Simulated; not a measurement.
# CoBr2Cl2H4, a composed functional: a self-consistent calculation at fixed positions

Program: an electronic-structure code (development build), plane waves with its own PAW datasets. The cell is a known structure type with other elements put in, at an estimated volume. It was generated, and needn't be a real material.

## Input

Lengths are in Å, energies in eV and positions fractional. Keys for the starting density, mixing and convergence are left out.

```yaml
crystal:
  lattice:
    - [4.129604, 4.852621, 0.0]
    - [4.129604, -4.852621, 0.0]
    - [0.534138, 0.0, -4.013833]
  atoms:
    - { symbol: Co, position: [0.0, 0.0, 0.0] }
    - { symbol: Br, position: [0.2373, 0.2373, 0.4418] }
    - { symbol: Br, position: [0.7627, 0.7627, 0.5582] }
    - { symbol: Cl, position: [0.2378, 0.7622, 0.0] }
    - { symbol: Cl, position: [0.7622, 0.2378, 0.0] }
    - { symbol: H, position: [0.376155, 0.759709, 0.818848] }
    - { symbol: H, position: [0.240291, 0.623845, 0.181152] }
    - { symbol: H, position: [0.623845, 0.240291, 0.181152] }
    - { symbol: H, position: [0.759709, 0.376155, 0.818848] }
kpoints:
  mp_grid: { grid: [3, 3, 5], shift: [0.5, 0.5, 0.0] }
magnetization:
  spin_polarized: false
scf:
  occupations: { method: fermi_dirac, width: 0.0321 }
  lower_state_search: "off"
hamiltonian:
  pseudopotentials: { kind: paw }
  xc: { exchange: { rpbe: 0.65, rpw86: 0.35 }, correlation: pbesol }
basis:
  ecutwfc: 420
```

## Result

- Free energy: -12991.5511 eV per cell, -1443.5057 eV per atom (its zero depends on the PAW datasets)
- Energy extrapolated to zero smearing: -12991.5311 eV per cell
- Valence electrons: 49
- k-points at the start of the run: 16
- Spin: not polarised

Electrons near each atom are the smooth valence density's integral over a sphere (radii in Å: Co 1.39, Br 1.40, Cl 1.28, H 0.66). The spheres may overlap, only waves up to 11 Å⁻¹ are summed, and the values aren't ionic charges.

| Atom | Electrons |
|---|---|
| Co 1 | 16.41 |
| Br 2 | 6.05 |
| Br 3 | 6.05 |
| Cl 4 | 6.95 |
| Cl 5 | 6.95 |
| H 6 | 1.06 |
| H 7 | 1.06 |
| H 8 | 1.06 |
| H 9 | 1.06 |

Long-wave Fourier components of the smooth valence density, as its integral over the cell times exp(-iG·r), in electrons:

| h k l | d, Å | Re | Im |
|---|---|---|---|
| 0 1 0 | 6.258 | 16.5 | 0.00 |
| 1 0 0 | 6.258 | 16.5 | 0.00 |
| 1 -1 0 | 4.853 | 12.8 | 0.00 |
| 1 1 0 | 4.093 | 16.7 | 0.00 |
| 0 0 1 | 4.014 | 16.6 | 0.00 |
| 0 1 1 | 3.545 | 10.4 | 0.00 |
| 1 0 1 | 3.545 | 10.4 | 0.00 |
| 0 1 -1 | 3.234 | 15.6 | 0.00 |
| 1 0 -1 | 3.234 | 15.6 | 0.00 |
| 0 2 0 | 3.129 | -1.47 | 0.00 |
| 2 0 0 | 3.129 | -1.47 | 0.00 |
| 1 -1 1 | 3.093 | -0.67 | 0.00 |
| 1 -1 -1 | 3.093 | -0.67 | 0.00 |
| 1 1 1 | 3.076 | 27.3 | 0.00 |

This state isn't known to be the ground state.
